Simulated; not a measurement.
# S3Bi2, PBE: a self-consistent calculation at fixed positions

Program: an electronic-structure code (development build), plane waves with its own PAW datasets. The cell is disordered. It was generated, and needn't be a real material.

## Input

Lengths are in Å, energies in eV and positions fractional. Keys for the starting density, mixing and convergence are left out.

```yaml
crystal:
  lattice:
    - [4.702723, 0.691831, 0.802575]
    - [0.623321, 4.696122, -0.796213]
    - [0.493817, 0.376529, 5.289739]
  atoms:
    - { symbol: S, position: [0.236966, 0.121882, 0.308225] }
    - { symbol: S, position: [0.644915, 0.038142, 0.624078] }
    - { symbol: S, position: [0.602368, 0.475289, 0.955444] }
    - { symbol: Bi, position: [0.364446, 0.602946, 0.525155] }
    - { symbol: Bi, position: [0.872472, 0.912798, 0.059513] }
kpoints:
  mp_grid: { grid: [4, 4, 4], shift: [0.0, 0.0, 0.0] }
magnetization:
  spin_polarized: false
scf:
  occupations: { method: fermi_dirac, width: 0.0131 }
  lower_state_search: "off"
hamiltonian:
  pseudopotentials: { kind: paw }
  xc: pbe
basis:
  ecutwfc: 420
```

## Result

- Free energy: -27498.2270 eV per cell, -5499.6454 eV per atom (its zero depends on the PAW datasets)
- Energy extrapolated to zero smearing: -27498.2269 eV per cell
- Valence electrons: 48
- k-points at the start of the run: 36
- Spin: not polarised

Electrons near each atom are the smooth valence density's integral over a sphere (radii in Å: S 1.32, Bi 1.40). The spheres may overlap, only waves up to 11 Å⁻¹ are summed, and the values aren't ionic charges.

| Atom | Electrons |
|---|---|
| S 1 | 5.27 |
| S 2 | 5.24 |
| S 3 | 5.24 |
| Bi 4 | 12.69 |
| Bi 5 | 12.68 |

Long-wave Fourier components of the smooth valence density, as its integral over the cell times exp(-iG·r), in electrons:

| h k l | d, Å | Re | Im |
|---|---|---|---|
| 0 0 1 | 5.070 | -1.15 | -2.20 |
| 0 1 0 | 4.606 | 3.66 | 7.69 |
| 1 0 0 | 4.471 | -5.14 | 1.22 |
| 1 0 1 | 3.989 | 9.15 | 9.25 |
| 1 1 0 | 3.760 | 10.9 | 10.0 |
| 0 1 -1 | 3.712 | 9.04 | 5.00 |
| 1 1 1 | 3.211 | -3.33 | 5.70 |
| 0 1 1 | 3.170 | 7.08 | -4.55 |
| 1 0 -1 | 2.949 | 10.3 | 16.3 |
| 1 1 -1 | 2.860 | -1.84 | 1.46 |
| 1 -1 1 | 2.852 | 5.90 | -12.8 |
| 1 -1 0 | 2.845 | 9.33 | 7.43 |
| 1 0 2 | 2.553 | 1.61 | -0.12 |
| 0 0 2 | 2.535 | 11.1 | -6.05 |

This state isn't known to be the ground state.
